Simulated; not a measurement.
# Li4Ge2Zr, PBE: a self-consistent calculation at fixed positions

Program: an electronic-structure code (development build), plane waves with its own PAW datasets. The cell is strained, with displaced atoms. It was generated, and needn't be a real material.

## Input

Lengths are in Å, energies in eV and positions fractional. Keys for the starting density, mixing and convergence are left out.

```yaml
crystal:
  lattice:
    - [4.699312, -0.116706, -0.225243]
    - [-2.450727, 4.205525, 0.188355]
    - [-2.672498, 1.553006, 6.377642]
  atoms:
    - { symbol: Li, position: [0.765124, 0.190387, 0.360568] }
    - { symbol: Li, position: [0.181676, 0.776274, 0.627892] }
    - { symbol: Li, position: [0.943465, 0.059005, 0.782557] }
    - { symbol: Li, position: [0.074504, 0.943424, 0.195737] }
    - { symbol: Ge, position: [0.621562, 0.338542, 0.916864] }
    - { symbol: Ge, position: [0.360051, 0.63213, 0.088016] }
    - { symbol: Zr, position: [0.511203, 0.514961, 0.502537] }
kpoints:
  mp_grid: { grid: [5, 5, 3], shift: [0.0, 0.5, 0.5] }
magnetization:
  spin_polarized: false
scf:
  occupations: { method: fermi_dirac }
  lower_state_search: "off"
hamiltonian:
  pseudopotentials: { kind: paw }
  xc: pbe
basis:
  ecutwfc: 420
```

## Result

- Free energy: -13591.8674 eV per cell, -1941.6953 eV per atom (its zero depends on the PAW datasets)
- Energy extrapolated to zero smearing: -13591.7917 eV per cell
- Valence electrons: 52
- k-points at the start of the run: 38
- Spin: not polarised

Electrons near each atom are the smooth valence density's integral over a sphere (radii in Å: Li 1.40, Ge 1.40, Zr 1.40). The spheres may overlap, only waves up to 11 Å⁻¹ are summed, and the values aren't ionic charges.

| Atom | Electrons |
|---|---|
| Li 1 | 2.84 |
| Li 2 | 2.82 |
| Li 3 | 2.73 |
| Li 4 | 2.71 |
| Ge 5 | 12.86 |
| Ge 6 | 12.84 |
| Zr 7 | 10.10 |

Long-wave Fourier components of the smooth valence density, as its integral over the cell times exp(-iG·r), in electrons:

| h k l | d, Å | Re | Im |
|---|---|---|---|
| 0 0 1 | 6.216 | 9.61 | -0.21 |
| 1 -1 -1 | 4.147 | -18.1 | -0.48 |
| 0 1 0 | 4.015 | -15.9 | -0.44 |
| 1 0 0 | 3.857 | -17.5 | -0.37 |
| 0 1 1 | 3.832 | 3.76 | -1.38 |
| 1 0 -1 | 3.760 | 1.68 | -1.54 |
| 1 -1 0 | 3.666 | 2.88 | -0.07 |
| 1 -1 -2 | 3.268 | -11.5 | 0.59 |
| 0 0 2 | 3.108 | 11.6 | -0.94 |
| 0 1 -1 | 3.047 | -10.5 | -2.24 |
| 1 0 1 | 2.943 | -11.3 | -0.89 |
| 0 1 2 | 2.818 | 3.39 | 1.44 |
| 1 0 -2 | 2.817 | 1.80 | 1.45 |
| 1 -1 1 | 2.649 | 2.91 | -0.06 |

This state isn't known to be the ground state.
